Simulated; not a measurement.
# LiN6B3Eu4, revPBE: a self-consistent calculation at fixed positions

Program: an electronic-structure code (development build), plane waves with its own PAW datasets. The cell is disordered. It was generated, and needn't be a real material.

## Input

Lengths are in Å, energies in eV and positions fractional. Keys for the starting density, mixing and convergence are left out.

```yaml
crystal:
  lattice:
    - [4.927811, -0.003948, -0.463952]
    - [0.597706, 7.369557, 0.306846]
    - [-0.554614, -1.377935, 6.197379]
  atoms:
    - { symbol: Li, position: [0.53761, 0.218546, 0.854538] }
    - { symbol: "N", position: [0.121148, 0.317897, 0.486033] }
    - { symbol: "N", position: [0.462255, 0.905081, 0.33531] }
    - { symbol: "N", position: [0.578336, 0.522755, 0.112669] }
    - { symbol: "N", position: [0.006093, 0.381323, 0.198366] }
    - { symbol: "N", position: [0.96491, 0.514729, 0.650284] }
    - { symbol: "N", position: [0.547452, 0.458133, 0.705154] }
    - { symbol: B, position: [0.819501, 0.562763, 0.930557] }
    - { symbol: B, position: [0.201099, 0.50312, 0.041385] }
    - { symbol: B, position: [0.850837, 0.045818, 0.615596] }
    - { symbol: Eu, position: [0.064483, 0.034328, 0.029635] }
    - { symbol: Eu, position: [0.521809, 0.812567, 0.719249] }
    - { symbol: Eu, position: [0.602262, 0.259303, 0.335639] }
    - { symbol: Eu, position: [0.950666, 0.733385, 0.344934] }
kpoints:
  mp_grid: { grid: [4, 3, 3], shift: [0.5, 0.5, 0.0] }
magnetization:
  spin_polarized: false
scf:
  occupations: { method: fermi_dirac, width: 0.0104 }
  lower_state_search: "off"
hamiltonian:
  pseudopotentials: { kind: paw }
  xc: revpbe
basis:
  ecutwfc: 420
```

## Result

- Free energy: -38044.3024 eV per cell, -2717.4502 eV per atom (its zero depends on the PAW datasets)
- Energy extrapolated to zero smearing: -38044.2906 eV per cell
- Valence electrons: 110
- k-points at the start of the run: 18
- Spin: not polarised

Electrons near each atom are the smooth valence density's integral over a sphere (radii in Å: Li 1.40, N 1.02, B 1.15, Eu 1.40). The spheres may overlap, only waves up to 11 Å⁻¹ are summed, and the values aren't ionic charges.

| Atom | Electrons |
|---|---|
| Li 1 | 2.82 |
| N 2 | 4.40 |
| N 3 | 4.47 |
| N 4 | 4.60 |
| N 5 | 4.58 |
| N 6 | 4.41 |
| N 7 | 4.49 |
| B 8 | 2.61 |
| B 9 | 2.46 |
| B 10 | 2.33 |
| Eu 11 | 14.79 |
| Eu 12 | 14.78 |
| Eu 13 | 14.73 |
| Eu 14 | 14.76 |

Long-wave Fourier components of the smooth valence density, as its integral over the cell times exp(-iG·r), in electrons:

| h k l | d, Å | Re | Im |
|---|---|---|---|
| 0 1 0 | 7.269 | 0.80 | 3.38 |
| 0 0 1 | 6.178 | -5.81 | -12.3 |
| 0 1 -1 | 5.166 | 18.1 | -4.97 |
| 1 0 0 | 4.866 | 0.97 | 11.1 |
| 0 1 1 | 4.353 | -3.57 | -2.23 |
| 1 0 -1 | 4.177 | 5.17 | 6.62 |
| 1 1 0 | 4.130 | 0.09 | -3.47 |
| 1 -1 0 | 3.962 | 1.68 | -9.24 |
| 1 1 -1 | 3.891 | -3.25 | -8.21 |
| 0 2 0 | 3.635 | -7.41 | 9.50 |
| 1 0 1 | 3.546 | 8.68 | -20.3 |
| 1 -1 -1 | 3.402 | 34.1 | -0.59 |
| 0 2 -1 | 3.398 | 26.5 | -20.9 |
| 1 -1 1 | 3.273 | -4.76 | 3.12 |

This state isn't known to be the ground state.
